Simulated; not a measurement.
# Li2O3Pr, a composed functional: a self-consistent calculation at fixed positions

Program: an electronic-structure code (development build), plane waves with its own PAW datasets. The cell is strained, with displaced atoms. It was generated, and needn't be a real material.

## Input

Lengths are in Å, energies in eV and positions fractional. Keys for the starting density, mixing and convergence are left out.

```yaml
crystal:
  lattice:
    - [-0.00579, 4.437452, -0.055966]
    - [4.735809, -2.22495, -0.001187]
    - [0.021294, 0.043918, -3.473935]
  atoms:
    - { symbol: Li, position: [0.649374, 0.321727, 0.483187] }
    - { symbol: Li, position: [0.384006, 0.686201, 0.50454] }
    - { symbol: O, position: [0.499123, 0.998245, 0.937171] }
    - { symbol: O, position: [0.773553, 0.715194, 0.458779] }
    - { symbol: O, position: [0.126737, 0.327, 0.401822] }
    - { symbol: Pr, position: [0.977282, 0.009863, 0.920296] }
kpoints:
  mp_grid: { grid: [3, 2, 3], shift: [0, 0, 0] }
magnetization:
  spin_polarized: false
scf:
  occupations: { method: fermi_dirac }
hamiltonian:
  pseudopotentials: { kind: paw }
  xc:
    exchange: hjs_pbesol
    correlation: pbesol
    exx: { coeff: 0.264, omega: 0.291 }
basis:
  ecutwfc: 420
```

## Result

The hybrid ran on the mesh above. Its free energy and density were then corrected to a 5×4×5 mesh, by adding the change that a PBEsol run showed between the two meshes.

- Free energy: -8971.3831 eV per cell, -1495.2305 eV per atom (its zero depends on the PAW datasets)
- Valence electrons: 37
- k-points at the start of the run: 10
- Spin: not polarised

Electrons near each atom are the smooth valence density's integral over a sphere (radii in Å: Li 1.40, O 0.95, Pr 1.40). The spheres may overlap, only waves up to 11 Å⁻¹ are summed, and the values aren't ionic charges.

| Atom | Electrons |
|---|---|
| Li 1 | 3.21 |
| Li 2 | 4.44 |
| O 3 | 5.71 |
| O 4 | 5.76 |
| O 5 | 5.70 |
| Pr 6 | 10.63 |

Long-wave Fourier components of the smooth valence density, as its integral over the cell times exp(-iG·r), in electrons:

| h k l | d, Å | Re | Im |
|---|---|---|---|
| 0 1 0 | 4.733 | 8.56 | 0.09 |
| 1 -1 0 | 4.021 | 7.13 | 4.94 |
| 1 0 0 | 4.013 | 3.92 | 2.84 |
| 0 0 1 | 3.473 | -2.61 | 0.73 |
| 0 1 1 | 2.817 | 11.2 | 4.31 |
| 0 1 -1 | 2.784 | 13.6 | -6.78 |
| 1 0 1 | 2.663 | -1.38 | -2.55 |
| 1 -1 1 | 2.652 | -2.20 | -2.28 |
| 1 -1 -1 | 2.606 | -4.69 | 0.07 |
| 1 0 -1 | 2.590 | 0.13 | -0.02 |
| 1 -2 0 | 2.575 | -2.71 | -3.11 |
| 1 1 0 | 2.568 | -4.50 | -1.61 |
| 0 2 0 | 2.366 | -0.39 | 1.20 |
| 2 -1 0 | 2.218 | 14.1 | 5.01 |

A later search on this cell and these settings reached a lower state, so the state above isn't the ground state.
